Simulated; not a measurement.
# YIPt, HSE06: a self-consistent calculation at fixed positions

Program: an electronic-structure code (development build), plane waves with its own PAW datasets. The cell is a known structure type with other elements put in, then strained and with its atoms displaced. It was generated, and needn't be a real material.

## Input

Lengths are in Å, energies in eV and positions fractional. Keys for the starting density, mixing and convergence are left out.

```yaml
crystal:
  lattice:
    - [0.000463, 3.391131, 3.398758]
    - [3.39455, 0.00068, 3.398541]
    - [3.395507, 3.39187, -0.000276]
  atoms:
    - { symbol: "Y", position: [0.476497, 0.566034, 0.483198] }
    - { symbol: I, position: [0.030104, 0.96443, 0.02236] }
    - { symbol: Pt, position: [0.319813, 0.228079, 0.245522] }
kpoints:
  mp_grid: { grid: [3, 3, 3], shift: [0, 0, 0] }
magnetization:
  spin_polarized: false
scf:
  occupations: { method: fermi_dirac }
hamiltonian:
  pseudopotentials: { kind: paw }
  xc: hse06
basis:
  ecutwfc: 420
```

## Result

The hybrid ran on the mesh above. Its free energy and density were then corrected to a 5×5×5 mesh, by adding the change that a PBE run showed between the two meshes.

- Free energy: -23895.3237 eV per cell, -7965.1079 eV per atom (its zero depends on the PAW datasets)
- Valence electrons: 46
- k-points at the start of the run: 14
- Spin: not polarised

Electrons near each atom are the smooth valence density's integral over a sphere (radii in Å: Y 1.40, I 1.40, Pt 1.40). The spheres may overlap, only waves up to 11 Å⁻¹ are summed, and the values aren't ionic charges.

| Atom | Electrons |
|---|---|
| Y 1 | 8.88 |
| I 2 | 15.15 |
| Pt 3 | 17.20 |

Long-wave Fourier components of the smooth valence density, as its integral over the cell times exp(-iG·r), in electrons:

| h k l | d, Å | Re | Im |
|---|---|---|---|
| 0 0 1 | 3.921 | 5.73 | -15.8 |
| 1 1 1 | 3.920 | 9.10 | 12.7 |
| 1 0 0 | 3.920 | -0.39 | -15.5 |
| 0 1 0 | 3.919 | 7.65 | -7.86 |
| 1 1 0 | 3.399 | 5.20 | 2.38 |
| 0 1 1 | 3.395 | 4.73 | -2.90 |
| 1 0 1 | 3.391 | 5.09 | 2.75 |
| 1 0 -1 | 2.402 | 19.6 | -4.04 |
| 1 2 1 | 2.402 | 19.6 | -2.27 |
| 0 1 -1 | 2.401 | 19.3 | 1.91 |
| 2 1 1 | 2.401 | 18.1 | -7.94 |
| 1 1 2 | 2.400 | 19.9 | -4.24 |
| 1 -1 0 | 2.399 | 17.7 | -5.79 |
| 1 1 -1 | 2.049 | 1.69 | -4.01 |

This state isn't known to be the ground state.
